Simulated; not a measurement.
# CdCo2FeN, LDA with spin-orbit coupling: a self-consistent calculation at fixed positions

Program: an electronic-structure code (development build), plane waves with its own PAW datasets. The cell is a crystal's, with a point defect. It was generated, and needn't be a real material.

## Input

Lengths are in Å, energies in eV and positions fractional. Keys for the starting density, mixing and convergence are left out.

```yaml
crystal:
  lattice:
    - [3.788631, 0.055111, -0.034044]
    - [0.055111, 3.697844, 0.026086]
    - [-0.034044, 0.026086, 3.814943]
  atoms:
    - { symbol: Cd, position: [0.992686, 0.985283, 0.988525] }
    - { symbol: Co, position: [0.997887, 0.52123, 0.49898], spin: 3, spin_axis: [0.99985, 0.01454, -0.00898] }
    - { symbol: Co, position: [0.50492, 0.012658, 0.465831], spin: 3, spin_axis: [0.99985, 0.01454, -0.00898] }
    - { symbol: Fe, position: [0.481786, 0.508338, 0.990354], spin: 4, spin_axis: [0.99985, 0.01454, -0.00898] }
    - { symbol: "N", position: [0.51047, 0.505379, 0.498395] }
kpoints:
  mp_grid: { grid: [5, 5, 5], shift: [0.5, 0.5, 0.5] }
magnetization:
  noncollinear: true
  spin_orbit: true
scf:
  occupations: { method: fermi_dirac }
hamiltonian:
  pseudopotentials: { kind: paw_fr }
  xc: lda
basis:
  ecutwfc: 420
```

## Result

- Free energy: -23040.9655 eV per cell, -4608.1931 eV per atom (its zero depends on the PAW datasets)
- Energy extrapolated to zero smearing: -23040.8711 eV per cell
- Valence electrons: 75
- k-points at the start of the run: 125
- Spin: spinor wavefunctions
- Total spin moment of the cell: about (3.4, 0.1, 0.0) μB

Electrons near each atom are the smooth valence density's integral over a sphere (radii in Å: Cd 1.40, Co 1.39, Fe 1.40, N 1.02). The spheres may overlap, only waves up to 11 Å⁻¹ are summed, and the values aren't ionic charges. The spin moments are the program's own, under a smooth weight round each atom that overlaps its neighbours', so an atom can show some of a neighbour's spin and they needn't add up to the total.

| Atom | Electrons | Spin moment (x, y, z), μB |
|---|---|---|
| Cd 1 | 19.23 | -0.01, 0.00, 0.00 |
| Co 2 | 17.45 | 0.83, 0.01, -0.01 |
| Co 3 | 17.57 | 0.78, 0.01, -0.01 |
| Fe 4 | 16.41 | 1.75, 0.03, -0.01 |
| N 5 | 5.23 | 0.34, 0.01, 0.00 |

Long-wave Fourier components of the smooth valence density, as its integral over the cell times exp(-iG·r), in electrons:

| h k l | d, Å | Re | Im |
|---|---|---|---|
| 0 0 1 | 3.814 | -3.23 | -1.22 |
| 1 0 0 | 3.787 | -1.14 | 0.11 |
| 0 1 0 | 3.696 | -1.19 | 2.94 |
| 1 0 -1 | 2.712 | 4.35 | -4.14 |
| 1 1 0 | 2.685 | 2.30 | 4.82 |
| 0 1 1 | 2.674 | 4.47 | -1.24 |
| 1 0 1 | 2.663 | 4.48 | 1.34 |
| 0 1 -1 | 2.636 | 5.00 | 3.11 |
| 1 -1 0 | 2.607 | 2.09 | -1.21 |
| 1 1 -1 | 2.198 | 37.0 | -3.66 |
| 1 1 1 | 2.193 | 37.2 | 3.38 |
| 1 -1 -1 | 2.175 | 37.0 | -0.39 |
| 1 -1 1 | 2.130 | 36.0 | 6.49 |
| 0 0 2 | 1.907 | 35.8 | 6.15 |

This state isn't known to be the ground state.
